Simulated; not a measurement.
# Yb6Cu6Ga18, PBE: a self-consistent calculation at fixed positions

Program: an electronic-structure code (development build), plane waves with its own PAW datasets. The cell is a slab in vacuum. It was generated, and needn't be a real material.

## Input

Lengths are in Å, energies in eV and positions fractional. Keys for the starting density, mixing and convergence are left out.

```yaml
crystal:
  lattice:
    - [8.269917, 0.0, 0.0]
    - [2.110097, 5.923521, 0.0]
    - [0.0, 0.0, 27.73229785]
  atoms:
    - { symbol: Yb, position: [0.538191, 0.923188, 0.36426917] }
    - { symbol: Yb, position: [0.61337, 0.626922, 0.50106002] }
    - { symbol: Yb, position: [0.646293, 0.404719, 0.6357144] }
    - { symbol: Yb, position: [0.04727, 0.873144, 0.35612418] }
    - { symbol: Yb, position: [0.07322, 0.648487, 0.49205913] }
    - { symbol: Yb, position: [0.153664, 0.408993, 0.63463262] }
    - { symbol: Cu, position: [0.876031, 0.574317, 0.41182735] }
    - { symbol: Cu, position: [0.903735, 0.318466, 0.54706657] }
    - { symbol: Cu, position: [0.972984, 0.085582, 0.68600619] }
    - { symbol: Cu, position: [0.208918, 0.207768, 0.30650183] }
    - { symbol: Cu, position: [0.257493, 0.953444, 0.43642085] }
    - { symbol: Cu, position: [0.315499, 0.725858, 0.58274485] }
    - { symbol: Ga, position: [0.882758, 0.487438, 0.32341936] }
    - { symbol: Ga, position: [0.938211, 0.211369, 0.46496939] }
    - { symbol: Ga, position: [0.000306, 0.96159, 0.59991127] }
    - { symbol: Ga, position: [0.183498, 0.333366, 0.39560883] }
    - { symbol: Ga, position: [0.241783, 0.084179, 0.53976105] }
    - { symbol: Ga, position: [0.247062, 0.877709, 0.67679995] }
    - { symbol: Ga, position: [0.662091, 0.366779, 0.39592589] }
    - { symbol: Ga, position: [0.736622, 0.054824, 0.536197] }
    - { symbol: Ga, position: [0.766063, 0.839249, 0.6740458] }
    - { symbol: Ga, position: [0.393797, 0.446805, 0.33142636] }
    - { symbol: Ga, position: [0.436978, 0.183817, 0.47268151] }
    - { symbol: Ga, position: [0.508391, 0.970017, 0.59617062] }
    - { symbol: Ga, position: [0.358904, 0.548987, 0.40883499] }
    - { symbol: Ga, position: [0.429474, 0.317363, 0.5497279] }
    - { symbol: Ga, position: [0.46904, 0.126978, 0.69349817] }
    - { symbol: Ga, position: [0.708992, 0.191666, 0.30827605] }
    - { symbol: Ga, position: [0.769542, 0.947189, 0.45543295] }
    - { symbol: Ga, position: [0.836891, 0.71053, 0.58789749] }
kpoints:
  mp_grid: { grid: [3, 3, 1], shift: [0.5, 0.0, 0.0] }
magnetization:
  spin_polarized: false
scf:
  occupations: { method: fermi_dirac }
  lower_state_search: "off"
hamiltonian:
  pseudopotentials: { kind: paw }
  xc: pbe
efield:
  axis: 3
  dipole_correction: true
  amplitude: -0.196
basis:
  ecutwfc: 420
```

## Result

- Free energy: -190617.6136 eV per cell, -6353.9205 eV per atom (its zero depends on the PAW datasets)
- Energy extrapolated to zero smearing: -190617.1770 eV per cell
- Valence electrons: 492
- k-points at the start of the run: 5
- Spin: not polarised

Electrons near each atom are the smooth valence density's integral over a sphere (radii in Å: Yb 1.40, Cu 1.40, Ga 1.40). The spheres may overlap, only waves up to 11 Å⁻¹ are summed, and the values aren't ionic charges.

| Atom | Electrons |
|---|---|
| Yb 1 | 21.96 |
| Yb 2 | 22.00 |
| Yb 3 | 21.95 |
| Yb 4 | 21.96 |
| Yb 5 | 22.00 |
| Yb 6 | 21.98 |
| Cu 7 | 18.66 |
| Cu 8 | 18.67 |
| Cu 9 | 18.44 |
| Cu 10 | 18.25 |
| Cu 11 | 18.54 |
| Cu 12 | 18.57 |
| Ga 13 | 11.83 |
| Ga 14 | 12.08 |
| Ga 15 | 12.14 |
| Ga 16 | 12.21 |
| Ga 17 | 12.13 |
| Ga 18 | 11.90 |
| Ga 19 | 12.12 |
| Ga 20 | 12.33 |
| Ga 21 | 11.91 |
| Ga 22 | 12.17 |
| Ga 23 | 12.14 |
| Ga 24 | 12.15 |
| Ga 25 | 12.45 |
| Ga 26 | 12.43 |
| Ga 27 | 11.84 |
| Ga 28 | 11.88 |
| Ga 29 | 12.31 |
| Ga 30 | 12.32 |

Long-wave Fourier components of the smooth valence density, as its integral over the cell times exp(-iG·r), in electrons:

| h k l | d, Å | Re | Im |
|---|---|---|---|
| 0 0 1 | 27.732 | -363 | -3.83 |
| 0 0 2 | 13.866 | 96.1 | 2.70 |
| 0 0 3 | 9.244 | 83.6 | 2.61 |
| 1 0 0 | 7.790 | 17.4 | -5.76 |
| 1 0 1 | 7.500 | -18.8 | 2.43 |
| 1 0 -1 | 7.500 | -3.62 | -0.82 |
| 0 0 4 | 6.933 | -78.4 | -7.14 |
| 1 0 2 | 6.792 | 7.32 | 7.83 |
| 1 0 -2 | 6.792 | -8.17 | 9.78 |
| 1 0 3 | 5.957 | 2.74 | -17.5 |
| 1 0 -3 | 5.957 | 6.06 | -10.5 |
| 0 1 0 | 5.923 | 15.6 | -21.1 |
| 0 1 1 | 5.793 | -7.18 | 19.7 |
| 0 1 -1 | 5.793 | 5.04 | -15.4 |

This state isn't known to be the ground state.
